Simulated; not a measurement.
# Ni2S2Tl, LDA +U with spin-orbit coupling: a self-consistent calculation at fixed positions

Program: an electronic-structure code (development build), plane waves with its own PAW datasets. The cell matches entry 1538745 of the Crystallography Open Database, at 1.044 times its volume per atom.

## Input

Lengths are in Å, energies in eV and positions fractional. Keys for the starting density, mixing and convergence are left out.

```yaml
crystal:
  lattice:
    - [0.0, 3.84623, 0.0]
    - [3.84623, 0.0, 0.0]
    - [1.923115, 1.923115, -6.476313]
  atoms:
    - { symbol: Ni, position: [0.75, 0.25, 0.5], spin: 2, spin_axis: [0.22179, 0.62684, -0.74691] }
    - { symbol: Ni, position: [0.25, 0.75, 0.5], spin: 2, spin_axis: [-0.2771, 0.22896, 0.93316] }
    - { symbol: S, position: [0.36, 0.36, 0.28] }
    - { symbol: S, position: [0.64, 0.64, 0.72] }
    - { symbol: Tl, position: [0.0, 0.0, 0.0] }
kpoints:
  mp_grid: { grid: [5, 5, 3], shift: [0.5, 0.5, 0.5] }
magnetization:
  noncollinear: true
  spin_orbit: true
scf:
  occupations: { method: gaussian, width: 0.019 }
hamiltonian:
  pseudopotentials: { kind: paw_fr }
  xc: lda
  hubbard:
    projectors: all-electron-ortho-atomic
    sites: [{ species: Ni, l: d, u_eff: 1.17 }]
basis:
  ecutwfc: 420
```

## Result

- Free energy: -24466.6984 eV per cell, -4893.3397 eV per atom (its zero depends on the PAW datasets)
- Energy extrapolated to zero smearing: -24466.6980 eV per cell
- Valence electrons: 61
- k-points at the start of the run: 75
- Spin: spinor wavefunctions
- Total spin moment of the cell: about (0.2, 0.2, 2.2) μB

Electrons near each atom are the smooth valence density's integral over a sphere (radii in Å: Ni 1.38, S 1.32, Tl 1.40). The spheres may overlap, only waves up to 11 Å⁻¹ are summed, and the values aren't ionic charges. The spin moments are the program's own, under a smooth weight round each atom that overlaps its neighbours', so an atom can show some of a neighbour's spin and they needn't add up to the total.

| Atom | Electrons | Spin moment (x, y, z), μB |
|---|---|---|
| Ni 1 | 17.61 | 0.06, 0.08, 0.81 |
| Ni 2 | 17.61 | 0.06, 0.08, 0.81 |
| S 3 | 5.27 | 0.01, 0.02, 0.20 |
| S 4 | 5.27 | 0.01, 0.02, 0.20 |
| Tl 5 | 11.17 | 0.00, 0.00, 0.02 |

Eigenvalues of the Hubbard occupation matrices (spin and orbital together):

- Ni 1 3d: 0.72 0.75 0.78 0.86 0.87 0.95 0.95 0.97 0.97 0.98
- Ni 2 3d: 0.72 0.75 0.78 0.86 0.87 0.95 0.95 0.97 0.97 0.98

Long-wave Fourier components of the smooth valence density, as its integral over the cell times exp(-iG·r), in electrons:

| h k l | d, Å | Re | Im |
|---|---|---|---|
| 0 0 1 | 6.476 | -24.4 | 0.00 |
| 0 1 0 | 3.687 | 3.91 | 0.00 |
| 0 1 1 | 3.687 | 3.91 | 0.00 |
| 1 0 0 | 3.687 | 3.91 | 0.00 |
| 1 0 1 | 3.687 | 3.91 | 0.00 |
| 0 0 2 | 3.238 | 30.1 | 0.00 |
| 0 1 2 | 2.872 | 10.7 | 0.00 |
| 0 1 -1 | 2.872 | 10.7 | 0.00 |
| 1 0 2 | 2.872 | 10.7 | 0.00 |
| 1 0 -1 | 2.872 | 10.7 | 0.00 |
| 1 1 1 | 2.720 | -15.4 | 0.00 |
| 1 -1 0 | 2.720 | -15.4 | 0.00 |
| 1 1 0 | 2.508 | 29.6 | 0.00 |
| 1 1 2 | 2.508 | 29.6 | 0.00 |

This state isn't known to be the ground state.
